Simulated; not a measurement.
# Na2Li2F6, PBE: a self-consistent calculation at fixed positions

Program: an electronic-structure code (development build), plane waves with its own PAW datasets. The cell is a known structure type with other elements put in, at an estimated volume. It was generated, and needn't be a real material.

## Input

Lengths are in Å, energies in eV and positions fractional. Keys for the starting density, mixing and convergence are left out.

```yaml
crystal:
  lattice:
    - [3.178172, 0.0, 0.0]
    - [1.589086, -5.170122, 0.0]
    - [0.0, 0.0, -7.55486]
  atoms:
    - { symbol: Na, position: [0.7457, 0.5086, 0.75] }
    - { symbol: Na, position: [0.2543, 0.4914, 0.25] }
    - { symbol: Li, position: [0.0, 0.0, 0.0] }
    - { symbol: Li, position: [0.0, 0.0, 0.5] }
    - { symbol: F, position: [0.0842, 0.8316, 0.75] }
    - { symbol: F, position: [0.9158, 0.1684, 0.25] }
    - { symbol: F, position: [0.6278, 0.7444, 0.0563] }
    - { symbol: F, position: [0.3722, 0.2556, 0.5563] }
    - { symbol: F, position: [0.3722, 0.2556, 0.9437] }
    - { symbol: F, position: [0.6278, 0.7444, 0.4437] }
kpoints:
  mp_grid: { grid: [6, 4, 3], shift: [0.0, 0.0, 0.0] }
magnetization:
  spin_polarized: false
scf:
  occupations: { method: tetrahedron }
  lower_state_search: "off"
hamiltonian:
  pseudopotentials: { kind: paw }
  xc: pbe
basis:
  ecutwfc: 420
```

## Result

- Free energy: -8236.9061 eV per cell, -823.6906 eV per atom (its zero depends on the PAW datasets)
- Valence electrons: 66
- k-points at the start of the run: 28
- Spin: not polarised

Electrons near each atom are the smooth valence density's integral over a sphere (radii in Å: Na 1.40, Li 1.40, F 0.96). The spheres may overlap, only waves up to 11 Å⁻¹ are summed, and the values aren't ionic charges.

| Atom | Electrons |
|---|---|
| Na 1 | 8.28 |
| Na 2 | 8.28 |
| Li 3 | 3.06 |
| Li 4 | 3.06 |
| F 5 | 6.58 |
| F 6 | 6.58 |
| F 7 | 6.56 |
| F 8 | 6.56 |
| F 9 | 6.56 |
| F 10 | 6.56 |

Long-wave Fourier components of the smooth valence density, as its integral over the cell times exp(-iG·r), in electrons:

| h k l | d, Å | Re | Im |
|---|---|---|---|
| 0 1 0 | 5.170 | -5.45 | 0.00 |
| 0 1 1 | 4.267 | -3.09 | 0.00 |
| 0 1 -1 | 4.267 | 3.09 | 0.00 |
| 0 0 2 | 3.777 | -4.05 | 0.00 |
| 0 1 2 | 3.050 | 11.1 | 0.00 |
| 0 1 -2 | 3.050 | 11.1 | 0.00 |
| 1 0 0 | 3.038 | -2.45 | 0.00 |
| 1 1 0 | 3.038 | -2.45 | 0.00 |
| 1 0 1 | 2.819 | -2.38 | 0.00 |
| 1 0 -1 | 2.819 | 2.38 | 0.00 |
| 1 1 1 | 2.819 | 2.38 | 0.00 |
| 1 1 -1 | 2.819 | -2.38 | 0.00 |
| 0 2 0 | 2.585 | -9.14 | 0.00 |
| 0 2 1 | 2.446 | -7.30 | 0.00 |

This state isn't known to be the ground state.
